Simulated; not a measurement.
# CrO4H4, a composed functional: a self-consistent calculation at fixed positions

Program: an electronic-structure code (development build), plane waves with its own PAW datasets. The system is an isolated atom, molecule or cluster in a periodic box.

## Input

Lengths are in Å, energies in eV and positions fractional. Keys for the starting density, mixing and convergence are left out.

```yaml
crystal:
  lattice:
    - [13.036364, 0.0, 0.0]
    - [0.0, 13.036364, 0.0]
    - [0.0, 0.0, 13.036364]
  atoms:
    - { symbol: Cr, position: [0.5, 0.5, 0.5], spin: 3 }
    - { symbol: O, position: [0.582964658, 0.582964658, 0.582964658] }
    - { symbol: H, position: [0.573564423, 0.573564423, 0.656238968] }
    - { symbol: O, position: [0.582964658, 0.417035342, 0.417035342] }
    - { symbol: H, position: [0.628680786, 0.371319214, 0.453993758] }
    - { symbol: O, position: [0.417035342, 0.582964658, 0.417035342] }
    - { symbol: H, position: [0.371319214, 0.628680786, 0.453993758] }
    - { symbol: O, position: [0.417035342, 0.417035342, 0.582964658] }
    - { symbol: H, position: [0.426435577, 0.426435577, 0.656238968] }
kpoints:
  mp_grid: { grid: [1, 1, 1], shift: [0, 0, 0] }
magnetization:
  spin_polarized: true
scf:
  occupations: { method: gaussian, width: 0.1632 }
hamiltonian:
  pseudopotentials: { kind: paw }
  xc:
    exchange: pbe
    correlation: pbe
    exx: { coeff: 0.115, omega: 0.327 }
basis:
  ecutwfc: 420
```

## Result

- Free energy: -5709.1361 eV per cell, -634.3485 eV per atom (its zero depends on the PAW datasets)
- Valence electrons: 42
- k-points at the start of the run: 1
- Spin: collinear
- Total spin moment of the cell: about 2.0 μB

Electrons near each atom are the smooth valence density's integral over a sphere (radii in Å: Cr 1.40, O 0.95, H 0.66). The spheres may overlap, only waves up to 11 Å⁻¹ are summed, and the values aren't ionic charges. The spin moments are the program's own, from other spheres that don't overlap.

| Atom | Electrons | Spin moment, μB |
|---|---|---|
| Cr 1 | 14.06 | 1.69 |
| O 2 | 5.79 | 0.00 |
| H 3 | 1.04 | 0.00 |
| O 4 | 5.79 | -0.01 |
| H 5 | 1.03 | 0.00 |
| O 6 | 5.79 | -0.01 |
| H 7 | 1.03 | 0.00 |
| O 8 | 5.79 | 0.00 |
| H 9 | 1.04 | 0.00 |

Long-wave Fourier components of the smooth valence density, as its integral over the cell times exp(-iG·r), in electrons:

| h k l | d, Å | Re | Im |
|---|---|---|---|
| 0 0 1 | 13.036 | -37.1 | 0.80 |
| 0 1 0 | 13.036 | -37.1 | 0.00 |
| 1 0 0 | 13.036 | -37.1 | 0.00 |
| 0 1 1 | 9.218 | 32.9 | -0.78 |
| 0 1 -1 | 9.218 | 32.9 | 0.78 |
| 1 0 1 | 9.218 | 32.9 | -0.78 |
| 1 0 -1 | 9.218 | 32.9 | 0.78 |
| 1 1 0 | 9.218 | 33.4 | 0.00 |
| 1 -1 0 | 9.218 | 32.6 | 0.00 |
| 1 1 1 | 7.527 | -29.9 | -2.70 |
| 1 1 -1 | 7.527 | -29.9 | 2.70 |
| 1 -1 1 | 7.527 | -29.0 | 4.17 |
| 1 -1 -1 | 7.527 | -29.0 | -4.17 |
| 0 0 2 | 6.518 | 24.7 | -0.65 |

This state isn't known to be the ground state.
